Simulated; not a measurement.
# SZn, a composed functional: a self-consistent calculation at fixed positions

Program: an electronic-structure code (development build), plane waves with its own PAW datasets. The cell is a known structure type with other elements put in, at an estimated volume. It was generated, and needn't be a real material.

## Input

Lengths are in Å, energies in eV and positions fractional. Keys for the starting density, mixing and convergence are left out.

```yaml
crystal:
  lattice:
    - [0.0, 2.732373, 2.732373]
    - [2.732373, 0.0, 2.732373]
    - [2.732373, 2.732373, 0.0]
  atoms:
    - { symbol: S, position: [0.0, 0.0, 0.0] }
    - { symbol: Zn, position: [0.25, 0.25, 0.25] }
kpoints:
  mp_grid: { grid: [6, 6, 6], shift: [0.0, 0.0, 0.0] }
magnetization:
  spin_polarized: false
scf:
  occupations: { method: fermi_dirac, width: 0.0593 }
  lower_state_search: "off"
hamiltonian:
  pseudopotentials: { kind: paw }
  xc: { exchange: { slater: 0.48, b88: 0.52 }, correlation: pbesol }
basis:
  ecutwfc: 420
```

## Result

- Free energy: -4162.9047 eV per cell, -2081.4524 eV per atom (its zero depends on the PAW datasets)
- Energy extrapolated to zero smearing: -4162.9047 eV per cell
- Valence electrons: 18
- k-points at the start of the run: 16
- Spin: not polarised

Electrons near each atom are the smooth valence density's integral over a sphere (radii in Å: S 1.32, Zn 1.40). The spheres may overlap, only waves up to 11 Å⁻¹ are summed, and the values aren't ionic charges.

| Atom | Electrons |
|---|---|
| S 1 | 5.38 |
| Zn 2 | 11.43 |

Long-wave Fourier components of the smooth valence density, as its integral over the cell times exp(-iG·r), in electrons:

| h k l | d, Å | Re | Im |
|---|---|---|---|
| 0 0 1 | 3.155 | 2.86 | -8.62 |
| 0 1 0 | 3.155 | 2.86 | -8.62 |
| 1 0 0 | 3.155 | 2.86 | -8.62 |
| 1 1 1 | 3.155 | 2.86 | 8.62 |
| 0 1 1 | 2.732 | -5.79 | 0.00 |
| 1 0 1 | 2.732 | -5.79 | 0.00 |
| 1 1 0 | 2.732 | -5.79 | 0.00 |
| 0 1 -1 | 1.932 | 6.88 | 0.00 |
| 1 0 -1 | 1.932 | 6.88 | 0.00 |
| 1 1 2 | 1.932 | 6.88 | 0.00 |
| 1 2 1 | 1.932 | 6.88 | 0.00 |
| 1 -1 0 | 1.932 | 6.88 | 0.00 |
| 2 1 1 | 1.932 | 6.88 | 0.00 |
| 1 1 -1 | 1.648 | 0.15 | -5.34 |

This state isn't known to be the ground state.
